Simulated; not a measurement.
# H2Al2P2, PBE: a self-consistent calculation at fixed positions

Program: an electronic-structure code (development build), plane waves with its own PAW datasets. The cell is a known structure type with other elements put in, at an estimated volume. It was generated, and needn't be a real material.

## Input

Lengths are in Å, energies in eV and positions fractional. Keys for the starting density, mixing and convergence are left out.

```yaml
crystal:
  lattice:
    - [3.208535, 0.0, 0.0]
    - [1.604268, -6.968012, 0.0]
    - [0.0, 0.0, -3.10872]
  atoms:
    - { symbol: H, position: [0.91002, 0.17996, 0.75] }
    - { symbol: H, position: [0.08998, 0.82004, 0.25] }
    - { symbol: Al, position: [0.30058, 0.39884, 0.25] }
    - { symbol: Al, position: [0.69942, 0.60116, 0.75] }
    - { symbol: P, position: [0.4645, 0.071, 0.25] }
    - { symbol: P, position: [0.5355, 0.929, 0.75] }
kpoints:
  mp_grid: { grid: [6, 3, 6], shift: [0.0, 0.5, 0.0] }
magnetization:
  spin_polarized: false
scf:
  occupations: { method: fermi_dirac }
  lower_state_search: "off"
hamiltonian:
  pseudopotentials: { kind: paw }
  xc: pbe
basis:
  ecutwfc: 420
```

## Result

- Free energy: -2611.9760 eV per cell, -435.3293 eV per atom (its zero depends on the PAW datasets)
- Energy extrapolated to zero smearing: -2611.9419 eV per cell
- Valence electrons: 18
- k-points at the start of the run: 40
- Spin: not polarised

Electrons near each atom are the smooth valence density's integral over a sphere (radii in Å: H 0.66, Al 1.40, P 1.39). The spheres may overlap, only waves up to 11 Å⁻¹ are summed, and the values aren't ionic charges.

| Atom | Electrons |
|---|---|
| H 1 | 0.55 |
| H 2 | 0.55 |
| Al 3 | 2.24 |
| Al 4 | 2.24 |
| P 5 | 5.75 |
| P 6 | 5.75 |

Long-wave Fourier components of the smooth valence density, as its integral over the cell times exp(-iG·r), in electrons:

| h k l | d, Å | Re | Im |
|---|---|---|---|
| 0 1 0 | 6.968 | 4.65 | 0.00 |
| 0 2 0 | 3.484 | 2.49 | 0.00 |
| 1 0 0 | 3.127 | -2.98 | 0.00 |
| 1 1 0 | 3.127 | -2.99 | 0.00 |
| 0 1 1 | 2.839 | -0.65 | 0.00 |
| 0 1 -1 | 2.839 | 0.65 | 0.00 |
| 1 2 0 | 2.640 | -1.93 | 0.00 |
| 1 -1 0 | 2.640 | -1.92 | 0.00 |
| 0 3 0 | 2.323 | -0.72 | 0.00 |
| 0 2 1 | 2.320 | -0.55 | 0.00 |
| 0 2 -1 | 2.320 | 0.55 | 0.00 |
| 1 0 1 | 2.204 | -0.77 | 0.00 |
| 1 0 -1 | 2.204 | 0.77 | 0.00 |
| 1 1 1 | 2.204 | 0.78 | 0.00 |

This state isn't known to be the ground state.
